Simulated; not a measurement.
# Mn4F8, PBE +U: a self-consistent calculation at fixed positions

Program: an electronic-structure code (development build), plane waves with its own PAW datasets. The cell is a known structure type with other elements put in, then strained and with its atoms displaced. It was generated, and needn't be a real material.

## Input

Lengths are in Å, energies in eV and positions fractional. Keys for the starting density, mixing and convergence are left out.

```yaml
crystal:
  lattice:
    - [10.074318, -0.08939, -0.036143]
    - [-0.042777, 4.818155, 0.013612]
    - [-0.011052, 0.008698, 3.057388]
  atoms:
    - { symbol: Mn, position: [0.146337, 0.040999, 0.2595], spin: 4.5 }
    - { symbol: Mn, position: [0.862014, 0.97208, 0.749976], spin: -4.5 }
    - { symbol: Mn, position: [0.633652, 0.485601, 0.266856], spin: 4.5 }
    - { symbol: Mn, position: [0.357731, 0.513849, 0.734765], spin: -4.5 }
    - { symbol: F, position: [0.035984, 0.200361, 0.754659] }
    - { symbol: F, position: [0.966723, 0.785643, 0.244318] }
    - { symbol: F, position: [0.544978, 0.283608, 0.77963] }
    - { symbol: F, position: [0.463968, 0.698537, 0.229065] }
    - { symbol: F, position: [0.280783, 0.296768, 0.260254] }
    - { symbol: F, position: [0.714734, 0.680974, 0.755519] }
    - { symbol: F, position: [0.791384, 0.185637, 0.263733] }
    - { symbol: F, position: [0.215883, 0.814847, 0.7406] }
kpoints:
  mp_grid: { grid: [2, 4, 6], shift: [0.5, 0.0, 0.5] }
magnetization:
  spin_polarized: true
scf:
  occupations: { method: fermi_dirac, width: 0.0607 }
hamiltonian:
  pseudopotentials: { kind: paw }
  xc: pbe
  hubbard:
    sites: [{ species: Mn, l: d, u_eff: 2.63 }]
    projectors: all-electron-ortho-atomic
basis:
  ecutwfc: 420
```

## Result

- Free energy: -22063.9029 eV per cell, -1838.6586 eV per atom (its zero depends on the PAW datasets)
- Energy extrapolated to zero smearing: -22063.9029 eV per cell
- Valence electrons: 116
- k-points at the start of the run: 24
- Spin: collinear
- Total spin moment of the cell: about 0.0 μB

Electrons near each atom are the smooth valence density's integral over a sphere (radii in Å: Mn 1.40, F 0.96). The spheres may overlap, only waves up to 11 Å⁻¹ are summed, and the values aren't ionic charges. The spin moments are the program's own, from other spheres that don't overlap.

| Atom | Electrons | Spin moment, μB |
|---|---|---|
| Mn 1 | 14.88 | 3.81 |
| Mn 2 | 14.62 | -4.00 |
| Mn 3 | 14.71 | 3.99 |
| Mn 4 | 14.47 | -3.99 |
| F 5 | 6.78 | 0.04 |
| F 6 | 6.76 | -0.04 |
| F 7 | 6.77 | 0.05 |
| F 8 | 6.78 | -0.03 |
| F 9 | 6.86 | -0.01 |
| F 10 | 6.82 | 0.04 |
| F 11 | 6.79 | -0.05 |
| F 12 | 6.79 | 0.04 |

Long-wave Fourier components of the smooth valence density, as its integral over the cell times exp(-iG·r), in electrons:

| h k l | d, Å | Re | Im |
|---|---|---|---|
| 1 0 0 | 10.073 | 0.00 | -0.76 |
| 2 0 0 | 5.037 | -9.64 | -0.61 |
| 0 1 0 | 4.817 | 0.05 | -1.40 |
| 1 -1 0 | 4.376 | 41.3 | -0.21 |
| 1 1 0 | 4.316 | 36.7 | -1.21 |
| 2 -1 0 | 3.513 | 6.30 | -0.05 |
| 2 1 0 | 3.451 | -8.85 | 1.67 |
| 3 0 0 | 3.358 | -0.78 | 4.33 |
| 0 0 1 | 3.057 | -1.58 | -0.01 |
| 1 0 -1 | 2.931 | 0.32 | 0.41 |
| 1 0 1 | 2.920 | -1.36 | 1.49 |
| 3 -1 0 | 2.778 | -35.3 | -0.79 |
| 3 1 0 | 2.732 | -33.9 | 2.02 |
| 2 0 -1 | 2.622 | 22.3 | 0.70 |

This state isn't known to be the ground state.
